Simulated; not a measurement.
# Ge5Au, a composed functional: a self-consistent calculation at fixed positions

Program: an electronic-structure code (development build), plane waves with its own PAW datasets. The cell is a known structure type with other elements put in, at an estimated volume. It was generated, and needn't be a real material.

## Input

Lengths are in Å, energies in eV and positions fractional. Keys for the starting density, mixing and convergence are left out.

```yaml
crystal:
  lattice:
    - [0.0, 3.782771, 3.782771]
    - [3.782771, 0.0, 3.782771]
    - [3.782771, 3.782771, 0.0]
  atoms:
    - { symbol: Ge, position: [0.625, 0.625, 0.625] }
    - { symbol: Ge, position: [0.125, 0.625, 0.625] }
    - { symbol: Ge, position: [0.625, 0.625, 0.125] }
    - { symbol: Ge, position: [0.625, 0.125, 0.625] }
    - { symbol: Au, position: [0.0, 0.0, 0.0] }
    - { symbol: Ge, position: [0.25, 0.25, 0.25] }
kpoints:
  mp_grid: { grid: [4, 4, 4], shift: [0.0, 0.0, 0.0] }
magnetization:
  spin_polarized: false
scf:
  occupations: { method: fermi_dirac }
  lower_state_search: "off"
hamiltonian:
  pseudopotentials: { kind: paw }
  xc: { exchange: pbe, correlation: pbe }
basis:
  ecutwfc: 420
```

## Result

- Free energy: -34621.0515 eV per cell, -5770.1752 eV per atom (its zero depends on the PAW datasets)
- Energy extrapolated to zero smearing: -34620.9843 eV per cell
- Valence electrons: 89
- k-points at the start of the run: 8
- Spin: not polarised

Electrons near each atom are the smooth valence density's integral over a sphere (radii in Å: Ge 1.40, Au 1.40). The spheres may overlap, only waves up to 11 Å⁻¹ are summed, and the values aren't ionic charges.

| Atom | Electrons |
|---|---|
| Ge 1 | 12.99 |
| Ge 2 | 12.99 |
| Ge 3 | 12.99 |
| Ge 4 | 12.99 |
| Au 5 | 17.91 |
| Ge 6 | 12.75 |

Long-wave Fourier components of the smooth valence density, as its integral over the cell times exp(-iG·r), in electrons:

| h k l | d, Å | Re | Im |
|---|---|---|---|
| 0 0 1 | 4.368 | -1.20 | 4.74 |
| 0 1 0 | 4.368 | -1.20 | 4.74 |
| 1 0 0 | 4.368 | -1.20 | 4.74 |
| 1 1 1 | 4.368 | -1.20 | -4.74 |
| 0 1 1 | 3.783 | 3.10 | 0.00 |
| 1 0 1 | 3.783 | 3.10 | 0.00 |
| 1 1 0 | 3.783 | 3.10 | 0.00 |
| 0 1 -1 | 2.675 | 19.5 | 0.00 |
| 1 0 -1 | 2.675 | 19.5 | 0.00 |
| 1 1 2 | 2.675 | 19.5 | 0.00 |
| 1 2 1 | 2.675 | 19.5 | 0.00 |
| 1 -1 0 | 2.675 | 19.5 | 0.00 |
| 2 1 1 | 2.675 | 19.5 | 0.00 |
| 0 1 2 | 2.281 | 20.0 | 19.4 |

This state isn't known to be the ground state.
